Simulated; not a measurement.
# Cu4Sc4O8, PBE +U: a self-consistent calculation at fixed positions

Program: an electronic-structure code (development build), plane waves with its own PAW datasets. The cell matches entry 4000164 of the Crystallography Open Database, at 0.976 times its volume per atom.

## Input

Lengths are in Å, energies in eV and positions fractional. Keys for the starting density, mixing and convergence are left out.

```yaml
crystal:
  lattice:
    - [6.40265152, 0.0, 0.0]
    - [-1.60066288, 2.77243242, 0.0]
    - [0.0, 0.0, 11.32044334]
  atoms:
    - { symbol: Cu, position: [0.16665, 0.6667, 0.25] }
    - { symbol: Cu, position: [0.66665, 0.6667, 0.25] }
    - { symbol: Cu, position: [0.3333, 0.3333, 0.75] }
    - { symbol: Cu, position: [0.8333, 0.3333, 0.75] }
    - { symbol: Sc, position: [0.0, 0.0, 0.0] }
    - { symbol: Sc, position: [0.5, 0.0, 0.0] }
    - { symbol: Sc, position: [0.0, 0.0, 0.5] }
    - { symbol: Sc, position: [0.5, 0.0, 0.5] }
    - { symbol: O, position: [0.16665, 0.6667, 0.08969] }
    - { symbol: O, position: [0.66665, 0.6667, 0.08969] }
    - { symbol: O, position: [0.3333, 0.3333, 0.58969] }
    - { symbol: O, position: [0.8333, 0.3333, 0.58969] }
    - { symbol: O, position: [0.16665, 0.6667, 0.41031] }
    - { symbol: O, position: [0.66665, 0.6667, 0.41031] }
    - { symbol: O, position: [0.33335, 0.3334, 0.91031] }
    - { symbol: O, position: [0.83335, 0.3334, 0.91031] }
kpoints:
  mp_grid: { grid: [3, 6, 2], shift: [0.0, 0.0, 0.0] }
magnetization:
  spin_polarized: false
scf:
  occupations: { method: fermi_dirac, width: 0.1089 }
hamiltonian:
  pseudopotentials: { kind: paw }
  xc: pbe
  hubbard:
    projectors: all-electron-ortho-atomic
    sites: [{ species: Cu, l: d, u: 3.45, j: 0.51 }]
basis:
  ecutwfc: 420
```

## Result

- Free energy: -39599.7057 eV per cell, -2474.9816 eV per atom (its zero depends on the PAW datasets)
- Energy extrapolated to zero smearing: -39599.7057 eV per cell
- Valence electrons: 168
- k-points at the start of the run: 20
- Spin: not polarised

Electrons near each atom are the smooth valence density's integral over a sphere (radii in Å: Cu 1.40, Sc 1.40, O 0.95). The spheres may overlap, only waves up to 11 Å⁻¹ are summed, and the values aren't ionic charges.

| Atom | Electrons |
|---|---|
| Cu 1 | 19.12 |
| Cu 2 | 19.12 |
| Cu 3 | 19.12 |
| Cu 4 | 19.12 |
| Sc 5 | 10.04 |
| Sc 6 | 10.04 |
| Sc 7 | 10.04 |
| Sc 8 | 10.04 |
| O 9 | 5.79 |
| O 10 | 5.79 |
| O 11 | 5.79 |
| O 12 | 5.79 |
| O 13 | 5.79 |
| O 14 | 5.79 |
| O 15 | 5.79 |
| O 16 | 5.79 |

Eigenvalues of the Hubbard occupation matrices (for one spin):

- Cu 1 3d: 0.87 0.99 0.99 1.00 1.00
- Cu 2 3d: 0.87 0.99 0.99 1.00 1.00
- Cu 3 3d: 0.87 0.99 0.99 1.00 1.00
- Cu 4 3d: 0.87 0.99 0.99 1.00 1.00

Long-wave Fourier components of the smooth valence density, as its integral over the cell times exp(-iG·r), in electrons:

| h k l | d, Å | Re | Im |
|---|---|---|---|
| 0 0 2 | 5.660 | -14.4 | 0.00 |
| 0 0 4 | 2.830 | 59.2 | 0.00 |
| 0 1 0 | 2.772 | -21.7 | 0.00 |
| 2 0 0 | 2.772 | -21.7 | -0.01 |
| 2 -1 0 | 2.772 | -21.7 | -0.01 |
| 0 1 1 | 2.693 | 63.2 | 0.00 |
| 0 1 -1 | 2.693 | -63.2 | 0.00 |
| 2 0 1 | 2.693 | -63.2 | -0.02 |
| 2 0 -1 | 2.693 | 63.2 | 0.02 |
| 2 -1 1 | 2.693 | 63.2 | 0.02 |
| 2 -1 -1 | 2.693 | -63.2 | -0.02 |
| 0 1 2 | 2.490 | 40.9 | 0.00 |
| 0 1 -2 | 2.490 | 40.9 | 0.00 |
| 2 0 2 | 2.490 | 40.9 | 0.01 |

This state isn't known to be the ground state.
